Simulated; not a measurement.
# C6NOH11, r2SCAN: a self-consistent calculation at fixed positions

Program: an electronic-structure code (development build), plane waves with its own PAW datasets. The system is an isolated atom, molecule or cluster in a periodic box.

## Input

Lengths are in Å, energies in eV and positions fractional. Keys for the starting density, mixing and convergence are left out.

```yaml
crystal:
  lattice:
    - [15.709899, 0.0, 0.0]
    - [0.0, 14.946679, 0.0]
    - [0.0, 0.0, 15.180517]
  atoms:
    - { symbol: C, position: [0.481232514, 0.387739146, 0.587488005] }
    - { symbol: C, position: [0.579944011, 0.411238399, 0.604226396] }
    - { symbol: "N", position: [0.625469417, 0.356012098, 0.537746901] }
    - { symbol: C, position: [0.615019046, 0.408451359, 0.456697941] }
    - { symbol: C, position: [0.440466353, 0.467690261, 0.525701244] }
    - { symbol: C, position: [0.42308355, 0.522699316, 0.485073077] }
    - { symbol: C, position: [0.383776089, 0.59878869, 0.428122914] }
    - { symbol: O, position: [0.433781235, 0.595873136, 0.349242232] }
    - { symbol: H, position: [0.476584324, 0.331914009, 0.550557775] }
    - { symbol: H, position: [0.446767719, 0.387757229, 0.652361413] }
    - { symbol: H, position: [0.589334479, 0.384281488, 0.673198735] }
    - { symbol: H, position: [0.589080715, 0.476112651, 0.601477691] }
    - { symbol: H, position: [0.684211074, 0.367518439, 0.565449388] }
    - { symbol: H, position: [0.63570632, 0.484406726, 0.468868582] }
    - { symbol: H, position: [0.663506959, 0.382256931, 0.409570014] }
    - { symbol: H, position: [0.556984666, 0.400218596, 0.431893299] }
    - { symbol: H, position: [0.394888377, 0.668085991, 0.459195427] }
    - { symbol: H, position: [0.315788926, 0.585738762, 0.410181794] }
    - { symbol: H, position: [0.416360176, 0.542543396, 0.326801265] }
kpoints:
  mp_grid: { grid: [1, 1, 1], shift: [0.0, 0.0, 0.0] }
magnetization:
  spin_polarized: false
scf:
  occupations: { method: fermi_dirac }
  lower_state_search: "off"
hamiltonian:
  pseudopotentials: { kind: paw }
  xc: r2scan
basis:
  ecutwfc: 500
```

## Result

- Free energy: -2633.6758 eV per cell, -138.6145 eV per atom (its zero depends on the PAW datasets)
- Energy extrapolated to zero smearing: -2633.6758 eV per cell
- Valence electrons: 46
- k-points at the start of the run: 1
- Spin: not polarised

Electrons near each atom are the smooth valence density's integral over a sphere (radii in Å: C 1.06, N 1.02, O 0.95, H 0.66). The spheres may overlap, only waves up to 11 Å⁻¹ are summed, and the values aren't ionic charges.

| Atom | Electrons |
|---|---|
| C 1 | 4.45 |
| C 2 | 4.70 |
| N 3 | 5.45 |
| C 4 | 4.69 |
| C 5 | 4.84 |
| C 6 | 4.95 |
| C 7 | 4.59 |
| O 8 | 6.04 |
| H 9 | 0.99 |
| H 10 | 0.84 |
| H 11 | 0.85 |
| H 12 | 1.04 |
| H 13 | 0.96 |
| H 14 | 0.78 |
| H 15 | 0.86 |
| H 16 | 1.02 |
| H 17 | 0.81 |
| H 18 | 0.85 |
| H 19 | 1.23 |

Long-wave Fourier components of the smooth valence density, as its integral over the cell times exp(-iG·r), in electrons:

| h k l | d, Å | Re | Im |
|---|---|---|---|
| 1 0 0 | 15.710 | -37.4 | 0.69 |
| 0 0 1 | 15.181 | -38.3 | -1.59 |
| 0 1 0 | 14.947 | -36.7 | -7.88 |
| 1 0 1 | 10.917 | 25.8 | -0.53 |
| 1 0 -1 | 10.917 | 35.9 | -2.21 |
| 1 1 0 | 10.829 | 40.2 | 6.65 |
| 1 -1 0 | 10.829 | 19.7 | -5.75 |
| 0 1 1 | 10.651 | 39.1 | 9.56 |
| 0 1 -1 | 10.651 | 22.0 | 6.04 |
| 1 1 1 | 8.816 | -36.8 | -8.62 |
| 1 1 -1 | 8.816 | -30.0 | -3.40 |
| 1 -1 1 | 8.816 | -4.86 | 6.82 |
| 1 -1 -1 | 8.816 | -27.4 | 5.82 |
| 2 0 0 | 7.855 | 17.2 | 1.21 |

This state isn't known to be the ground state.
